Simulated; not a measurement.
# SiTi2, a composed functional: a self-consistent calculation at fixed positions

Program: an electronic-structure code (development build), plane waves with its own PAW datasets. The system is an isolated atom, molecule or cluster in a periodic box.

## Input

Lengths are in Å, energies in eV and positions fractional. Keys for the starting density, mixing and convergence are left out.

```yaml
crystal:
  lattice:
    - [12.889827, 0.0, 0.0]
    - [0.0, 12.889827, 0.0]
    - [0.0, 0.0, 12.889827]
  atoms:
    - { symbol: Si, position: [0.5, 0.5, 0.5] }
    - { symbol: Ti, position: [0.364304833, 0.651725321, 0.5] }
    - { symbol: Ti, position: [0.342438015, 0.469454638, 0.628975183] }
kpoints:
  mp_grid: { grid: [1, 1, 1], shift: [0.0, 0.0, 0.0] }
magnetization:
  spin_polarized: false
scf:
  occupations: { method: gaussian, width: 0.1591 }
  lower_state_search: "off"
hamiltonian:
  pseudopotentials: { kind: paw }
  xc: { exchange: { rpbe: 0.15, b88: 0.85 }, correlation: pbe }
basis:
  ecutwfc: 420
```

## Result

- Free energy: -5639.2801 eV per cell, -1879.7600 eV per atom (its zero depends on the PAW datasets)
- Energy extrapolated to zero smearing: -5639.2010 eV per cell
- Valence electrons: 28
- k-points at the start of the run: 1
- Spin: not polarised

Electrons near each atom are the smooth valence density's integral over a sphere (radii in Å: Si 1.40, Ti 1.40). The spheres may overlap, only waves up to 11 Å⁻¹ are summed, and the values aren't ionic charges.

| Atom | Electrons |
|---|---|
| Si 1 | 2.90 |
| Ti 2 | 10.51 |
| Ti 3 | 10.50 |

Long-wave Fourier components of the smooth valence density, as its integral over the cell times exp(-iG·r), in electrons:

| h k l | d, Å | Re | Im |
|---|---|---|---|
| 0 0 1 | 12.890 | -23.4 | 8.30 |
| 0 1 0 | 12.890 | -22.0 | 7.19 |
| 1 0 0 | 12.890 | -17.8 | -18.1 |
| 0 1 1 | 9.114 | 19.1 | -15.4 |
| 0 1 -1 | 9.114 | 16.4 | 0.32 |
| 1 0 1 | 9.114 | 21.9 | 10.3 |
| 1 0 -1 | 9.114 | 8.51 | 19.1 |
| 1 1 0 | 9.114 | 19.0 | 9.21 |
| 1 -1 0 | 9.114 | 8.89 | 18.7 |
| 1 1 1 | 7.442 | -24.1 | -2.81 |
| 1 1 -1 | 7.442 | -9.86 | -9.07 |
| 1 -1 1 | 7.442 | -11.8 | -10.5 |
| 1 -1 -1 | 7.442 | -0.67 | -21.1 |
| 0 0 2 | 6.445 | 13.2 | -10.5 |

This state isn't known to be the ground state.
